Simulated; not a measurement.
# Tl2Ag2K4, a composed functional: a self-consistent calculation at fixed positions

Program: an electronic-structure code (development build), plane waves with its own PAW datasets. The cell is a known structure type with other elements put in, then strained and with its atoms displaced. It was generated, and needn't be a real material.

## Input

Lengths are in Å, energies in eV and positions fractional. Keys for the starting density, mixing and convergence are left out.

```yaml
crystal:
  lattice:
    - [5.031715, 4.010753, -0.059747]
    - [5.087079, -4.08052, 0.014218]
    - [0.027291, 0.055871, -6.040807]
  atoms:
    - { symbol: Tl, position: [0.192999, 0.766109, 0.802539] }
    - { symbol: Tl, position: [0.765003, 0.237278, 0.26727] }
    - { symbol: Ag, position: [0.49959, 0.448375, 0.992007] }
    - { symbol: Ag, position: [0.477771, 0.475371, 0.507985] }
    - { symbol: K, position: [0.701005, 0.976265, 0.724181] }
    - { symbol: K, position: [0.330006, 0.003319, 0.249149] }
    - { symbol: K, position: [0.044117, 0.669814, 0.291297] }
    - { symbol: K, position: [0.020502, 0.332516, 0.729173] }
kpoints:
  mp_grid: { grid: [2, 2, 2], shift: [0, 0, 0] }
magnetization:
  spin_polarized: false
scf:
  occupations: { method: fermi_dirac }
hamiltonian:
  pseudopotentials: { kind: paw }
  xc:
    exchange: hjs_pbesol
    correlation: pbesol
    exx: { coeff: 0.219, omega: 0.176 }
basis:
  ecutwfc: 420
```

## Result

The hybrid ran on the mesh above. Its free energy and density were then corrected to a 3×3×3 mesh, by adding the change that a PBEsol run showed between the two meshes.

- Free energy: -43835.4337 eV per cell, -5479.4292 eV per atom (its zero depends on the PAW datasets)
- Valence electrons: 100
- k-points at the start of the run: 8
- Spin: not polarised

Electrons near each atom are the smooth valence density's integral over a sphere (radii in Å: Tl 1.40, Ag 1.40, K 1.40). The spheres may overlap, only waves up to 11 Å⁻¹ are summed, and the values aren't ionic charges.

| Atom | Electrons |
|---|---|
| Tl 1 | 11.38 |
| Tl 2 | 11.45 |
| Ag 3 | 18.12 |
| Ag 4 | 18.13 |
| K 5 | 7.87 |
| K 6 | 7.86 |
| K 7 | 7.89 |
| K 8 | 7.87 |

Long-wave Fourier components of the smooth valence density, as its integral over the cell times exp(-iG·r), in electrons:

| h k l | d, Å | Re | Im |
|---|---|---|---|
| 0 1 0 | 6.362 | -23.7 | -7.20 |
| 1 0 0 | 6.276 | -20.5 | -4.25 |
| 0 0 1 | 6.040 | -1.66 | 1.27 |
| 1 1 0 | 5.059 | 39.0 | 13.9 |
| 0 1 -1 | 4.399 | 8.96 | 2.34 |
| 1 0 1 | 4.396 | 3.80 | 0.03 |
| 0 1 1 | 4.361 | -6.77 | -1.01 |
| 1 0 -1 | 4.309 | -6.30 | -4.40 |
| 1 -1 0 | 4.045 | 1.88 | -5.42 |
| 1 1 1 | 3.896 | 0.04 | -1.81 |
| 1 1 -1 | 3.861 | 5.64 | 0.63 |
| 1 -1 1 | 3.390 | -15.0 | -0.24 |
| 1 -1 -1 | 3.332 | 13.5 | -11.6 |
| 0 2 0 | 3.181 | 13.4 | 13.6 |

This state isn't known to be the ground state.
